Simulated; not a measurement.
# Mg2Zn2P2F2, r2SCAN: a self-consistent calculation at fixed positions

Program: an electronic-structure code (development build), plane waves with its own PAW datasets. The cell is a known structure type with other elements put in, at an estimated volume. It was generated, and needn't be a real material.

## Input

Lengths are in Å, energies in eV and positions fractional. Keys for the starting density, mixing and convergence are left out.

```yaml
crystal:
  lattice:
    - [3.723083, 0.0, 0.0]
    - [0.0, 3.723083, 0.0]
    - [0.0, 0.0, 8.471587]
  atoms:
    - { symbol: Mg, position: [0.25, 0.25, 0.33177] }
    - { symbol: Mg, position: [0.75, 0.75, 0.66823] }
    - { symbol: Zn, position: [0.25, 0.75, 0.0] }
    - { symbol: Zn, position: [0.75, 0.25, 0.0] }
    - { symbol: P, position: [0.75, 0.75, 0.1491] }
    - { symbol: P, position: [0.25, 0.25, 0.8509] }
    - { symbol: F, position: [0.25, 0.75, 0.5] }
    - { symbol: F, position: [0.75, 0.25, 0.5] }
kpoints:
  mp_grid: { grid: [5, 5, 2], shift: [0.5, 0.5, 0.5] }
magnetization:
  spin_polarized: false
scf:
  occupations: { method: fermi_dirac, width: 0.0438 }
  lower_state_search: "off"
hamiltonian:
  pseudopotentials: { kind: paw }
  xc: r2scan
basis:
  ecutwfc: 500
```

## Result

- Free energy: -13646.4640 eV per cell, -1705.8080 eV per atom (its zero depends on the PAW datasets)
- Energy extrapolated to zero smearing: -13646.4640 eV per cell
- Valence electrons: 68
- k-points at the start of the run: 6
- Spin: not polarised

Electrons near each atom are the smooth valence density's integral over a sphere (radii in Å: Mg 1.40, Zn 1.40, P 1.39, F 0.96). The spheres may overlap, only waves up to 11 Å⁻¹ are summed, and the values aren't ionic charges.

| Atom | Electrons |
|---|---|
| Mg 1 | 8.57 |
| Mg 2 | 8.57 |
| Zn 3 | 12.14 |
| Zn 4 | 12.14 |
| P 5 | 5.04 |
| P 6 | 5.04 |
| F 7 | 6.72 |
| F 8 | 6.72 |

Long-wave Fourier components of the smooth valence density, as its integral over the cell times exp(-iG·r), in electrons:

| h k l | d, Å | Re | Im |
|---|---|---|---|
| 0 0 1 | 8.472 | 5.11 | 0.00 |
| 0 0 2 | 4.236 | 22.1 | 0.00 |
| 0 1 1 | 3.408 | -8.90 | 0.00 |
| 0 1 -1 | 3.408 | 8.90 | 0.00 |
| 1 0 1 | 3.408 | -8.90 | 0.00 |
| 1 0 -1 | 3.408 | 8.90 | 0.00 |
| 0 0 3 | 2.824 | 16.2 | 0.00 |
| 0 1 2 | 2.796 | 14.6 | 0.00 |
| 0 1 -2 | 2.796 | -14.6 | 0.00 |
| 1 0 2 | 2.796 | 14.6 | 0.00 |
| 1 0 -2 | 2.796 | -14.6 | 0.00 |
| 1 1 0 | 2.633 | 10.0 | 0.00 |
| 1 -1 0 | 2.633 | -10.0 | 0.00 |
| 1 1 1 | 2.514 | 10.3 | 0.00 |

This state isn't known to be the ground state.
